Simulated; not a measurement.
# S6P2Ag2, a composed functional: a self-consistent calculation at fixed positions

Program: an electronic-structure code (development build), plane waves with its own PAW datasets. The cell is strained, with displaced atoms. It was generated, and needn't be a real material.

## Input

Lengths are in Å, energies in eV and positions fractional. Keys for the starting density, mixing and convergence are left out.

```yaml
crystal:
  lattice:
    - [5.623009, 3.516475, 0.038478]
    - [5.603974, -3.485984, 0.067595]
    - [1.511658, -3.474546, -5.390392]
  atoms:
    - { symbol: S, position: [0.17914, 0.134744, 0.052634] }
    - { symbol: S, position: [0.849335, 0.831405, 0.983425] }
    - { symbol: P, position: [0.32952, 0.939714, 0.420239] }
    - { symbol: P, position: [0.618882, 0.085322, 0.559994] }
    - { symbol: S, position: [0.302757, 0.205911, 0.489571] }
    - { symbol: S, position: [0.712417, 0.792529, 0.517842] }
    - { symbol: S, position: [0.290465, 0.657154, 0.63754] }
    - { symbol: S, position: [0.73849, 0.341182, 0.369381] }
    - { symbol: Ag, position: [0.283364, 0.723166, 0.023761] }
    - { symbol: Ag, position: [0.760814, 0.257385, 0.010006] }
kpoints:
  mp_grid: { grid: [2, 2, 2], shift: [0, 0, 0] }
magnetization:
  spin_polarized: false
scf:
  occupations: { method: fermi_dirac }
hamiltonian:
  pseudopotentials: { kind: paw }
  xc:
    exchange: hjs_pbesol
    correlation: pbesol
    exx: { coeff: 0.298, omega: 0.221 }
basis:
  ecutwfc: 420
```

## Result

The hybrid ran on the mesh above. Its free energy and density were then corrected to a 3×4×4 mesh, by adding the change that a PBEsol run showed between the two meshes.

- Free energy: -21937.5115 eV per cell, -2193.7511 eV per atom (its zero depends on the PAW datasets)
- Valence electrons: 84
- k-points at the start of the run: 8
- Spin: not polarised

Electrons near each atom are the smooth valence density's integral over a sphere (radii in Å: S 1.32, P 1.39, Ag 1.40). The spheres may overlap, only waves up to 11 Å⁻¹ are summed, and the values aren't ionic charges.

| Atom | Electrons |
|---|---|
| S 1 | 5.50 |
| S 2 | 5.19 |
| P 3 | 5.90 |
| P 4 | 5.91 |
| S 5 | 6.04 |
| S 6 | 5.68 |
| S 7 | 5.56 |
| S 8 | 5.33 |
| Ag 9 | 17.97 |
| Ag 10 | 17.98 |

Long-wave Fourier components of the smooth valence density, as the integral over the cell of the density times exp(-iG·r), in electrons:

| h k l | d, Å | Re | Im |
|---|---|---|---|
| 1 0 0 | 5.533 | -5.95 | -0.39 |
| 0 1 1 | 5.483 | -8.57 | 0.23 |
| 0 0 1 | 5.419 | 20.5 | -4.61 |
| 1 1 0 | 5.418 | 27.1 | -3.04 |
| 0 1 0 | 4.894 | 5.04 | 0.01 |
| 1 0 -1 | 4.878 | 8.55 | 1.01 |
| 1 1 1 | 4.459 | 24.9 | -5.13 |
| 1 -1 -1 | 3.501 | -15.5 | 2.52 |
| 1 1 -1 | 3.411 | 32.7 | 0.69 |
| 1 0 1 | 3.307 | 5.98 | -0.01 |
| 2 1 0 | 3.302 | -6.05 | -0.37 |
| 1 2 1 | 3.285 | -8.18 | -0.12 |
| 0 1 2 | 3.281 | 9.28 | -0.35 |
| 1 -1 0 | 2.952 | -21.6 | 3.42 |

This state isn't known to be the ground state.
